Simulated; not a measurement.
# I6Sn2Cs2, r2SCAN with spin-orbit coupling: a self-consistent calculation at fixed positions

Program: an electronic-structure code (development build), plane waves with its own PAW datasets. The cell is strained, with displaced atoms. It was generated, and needn't be a real material.

## Input

Lengths are in Å, energies in eV and positions fractional. Keys for the starting density, mixing and convergence are left out.

```yaml
crystal:
  lattice:
    - [8.211143, 0.025109, -0.014484]
    - [0.025109, 8.534447, 0.006872]
    - [-0.010285, 0.00488, 5.947698]
  atoms:
    - { symbol: I, position: [0.99074, 0.001632, 0.005477] }
    - { symbol: I, position: [0.504321, 0.500386, 0.001167] }
    - { symbol: I, position: [0.772366, 0.272876, 0.516769] }
    - { symbol: I, position: [0.71994, 0.78155, 0.519105] }
    - { symbol: I, position: [0.216298, 0.724949, 0.500979] }
    - { symbol: I, position: [0.266852, 0.219285, 0.486153] }
    - { symbol: Sn, position: [0.995059, 0.006458, 0.502285] }
    - { symbol: Sn, position: [0.493081, 0.506688, 0.487056] }
    - { symbol: Cs, position: [0.503298, 0.999207, 0.009852] }
    - { symbol: Cs, position: [0.984427, 0.492309, 0.00277] }
kpoints:
  mp_grid: { grid: [3, 2, 3], shift: [0.0, 0.0, 0.5] }
magnetization:
  noncollinear: true
  spin_orbit: true
scf:
  occupations: { method: fermi_dirac, width: 0.0116 }
hamiltonian:
  pseudopotentials: { kind: paw_fr }
  xc: r2scan
basis:
  ecutwfc: 500
```

## Result

- Free energy: -68508.7646 eV per cell, -6850.8765 eV per atom (its zero depends on the PAW datasets)
- Energy extrapolated to zero smearing: -68508.7646 eV per cell
- Valence electrons: 148
- k-points at the start of the run: 10
- Spin: spinor wavefunctions, with every site's spin moment under 0.01 μB

Electrons near each atom are the smooth valence density's integral over a sphere (radii in Å: I 1.40, Sn 1.40, Cs 1.40). The spheres may overlap, only waves up to 11 Å⁻¹ are summed, and the values aren't ionic charges.

| Atom | Electrons |
|---|---|
| I 1 | 15.15 |
| I 2 | 15.15 |
| I 3 | 15.15 |
| I 4 | 15.14 |
| I 5 | 15.14 |
| I 6 | 15.14 |
| Sn 7 | 12.16 |
| Sn 8 | 12.12 |
| Cs 9 | 6.67 |
| Cs 10 | 6.67 |

Long-wave Fourier components of the smooth valence density, as its integral over the cell times exp(-iG·r), in electrons:

| h k l | d, Å | Re | Im |
|---|---|---|---|
| 0 1 0 | 8.534 | 1.42 | -0.48 |
| 1 0 0 | 8.211 | 0.85 | 2.08 |
| 0 0 1 | 5.948 | -39.7 | 0.21 |
| 1 1 0 | 5.935 | 38.4 | -0.62 |
| 1 -1 0 | 5.899 | 38.0 | 2.69 |
| 0 1 1 | 4.883 | -2.64 | -0.07 |
| 0 1 -1 | 4.876 | 0.16 | -0.64 |
| 1 0 -1 | 4.825 | 3.26 | 1.13 |
| 1 0 1 | 4.809 | -4.98 | 3.02 |
| 0 2 0 | 4.267 | 7.61 | -1.68 |
| 1 1 -1 | 4.204 | -3.37 | -0.50 |
| 1 1 1 | 4.198 | -2.86 | -0.27 |
| 1 -1 -1 | 4.196 | -2.00 | 0.44 |
| 1 -1 1 | 4.181 | -3.59 | -3.33 |

This state isn't known to be the ground state.
